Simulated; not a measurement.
# Pt4Cs2P8, PBE: a self-consistent calculation at fixed positions

Program: an electronic-structure code (development build), plane waves with its own PAW datasets. The cell is a known structure type with other elements put in, at an estimated volume. It was generated, and needn't be a real material.

## Input

Lengths are in Å, energies in eV and positions fractional. Keys for the starting density, mixing and convergence are left out.

```yaml
crystal:
  lattice:
    - [-3.278943, 4.461246, 0.0]
    - [3.278943, 0.0, 10.990353]
    - [3.278943, 4.461246, 0.0]
  atoms:
    - { symbol: Pt, position: [0.28814, 0.57628, 0.96186] }
    - { symbol: Pt, position: [0.96186, 0.92372, 0.28814] }
    - { symbol: Pt, position: [0.71186, 0.42372, 0.03814] }
    - { symbol: Pt, position: [0.03814, 0.07628, 0.71186] }
    - { symbol: Cs, position: [0.125, 0.25, 0.125] }
    - { symbol: Cs, position: [0.875, 0.75, 0.875] }
    - { symbol: P, position: [0.11932, 0.59446, 0.39906] }
    - { symbol: P, position: [0.47514, 0.59446, 0.50648] }
    - { symbol: P, position: [0.50648, 0.90554, 0.47514] }
    - { symbol: P, position: [0.39906, 0.90554, 0.11932] }
    - { symbol: P, position: [0.88068, 0.40554, 0.60094] }
    - { symbol: P, position: [0.52486, 0.40554, 0.49352] }
    - { symbol: P, position: [0.49352, 0.09446, 0.52486] }
    - { symbol: P, position: [0.60094, 0.09446, 0.88068] }
kpoints:
  mp_grid: { grid: [4, 2, 4], shift: [0.0, 0.5, 0.0] }
magnetization:
  spin_polarized: false
scf:
  occupations: { method: fermi_dirac }
  lower_state_search: "off"
hamiltonian:
  pseudopotentials: { kind: paw }
  xc: pbe
basis:
  ecutwfc: 420
```

## Result

- Free energy: -67478.6783 eV per cell, -4819.9056 eV per atom (its zero depends on the PAW datasets)
- Energy extrapolated to zero smearing: -67478.4958 eV per cell
- Valence electrons: 130
- k-points at the start of the run: 10
- Spin: not polarised

Electrons near each atom are the smooth valence density's integral over a sphere (radii in Å: Pt 1.40, Cs 1.40, P 1.39). The spheres may overlap, only waves up to 11 Å⁻¹ are summed, and the values aren't ionic charges.

| Atom | Electrons |
|---|---|
| Pt 1 | 16.91 |
| Pt 2 | 16.91 |
| Pt 3 | 16.91 |
| Pt 4 | 16.91 |
| Cs 5 | 6.72 |
| Cs 6 | 6.72 |
| P 7 | 4.68 |
| P 8 | 4.68 |
| P 9 | 4.68 |
| P 10 | 4.68 |
| P 11 | 4.68 |
| P 12 | 4.68 |
| P 13 | 4.68 |
| P 14 | 4.68 |

Long-wave Fourier components of the smooth valence density, as its integral over the cell times exp(-iG·r), in electrons:

| h k l | d, Å | Re | Im |
|---|---|---|---|
| 0 2 0 | 5.495 | 33.7 | 0.00 |
| 0 0 1 | 5.138 | 16.1 | 0.00 |
| 0 1 1 | 5.138 | -16.1 | 0.00 |
| 1 0 0 | 5.138 | 16.1 | 0.00 |
| 1 -1 0 | 5.138 | 16.1 | 0.00 |
| 0 1 -1 | 4.286 | -29.1 | 0.00 |
| 0 2 1 | 4.286 | 29.1 | 0.00 |
| 1 1 0 | 4.286 | 29.1 | 0.00 |
| 1 -2 0 | 4.286 | 29.1 | 0.00 |
| 1 1 1 | 4.134 | 14.1 | 0.00 |
| 1 -1 1 | 4.134 | -14.1 | 0.00 |
| 0 2 -1 | 3.380 | -23.3 | 0.00 |
| 0 3 1 | 3.380 | 23.3 | 0.00 |
| 1 2 0 | 3.380 | -23.3 | 0.00 |

This state isn't known to be the ground state.
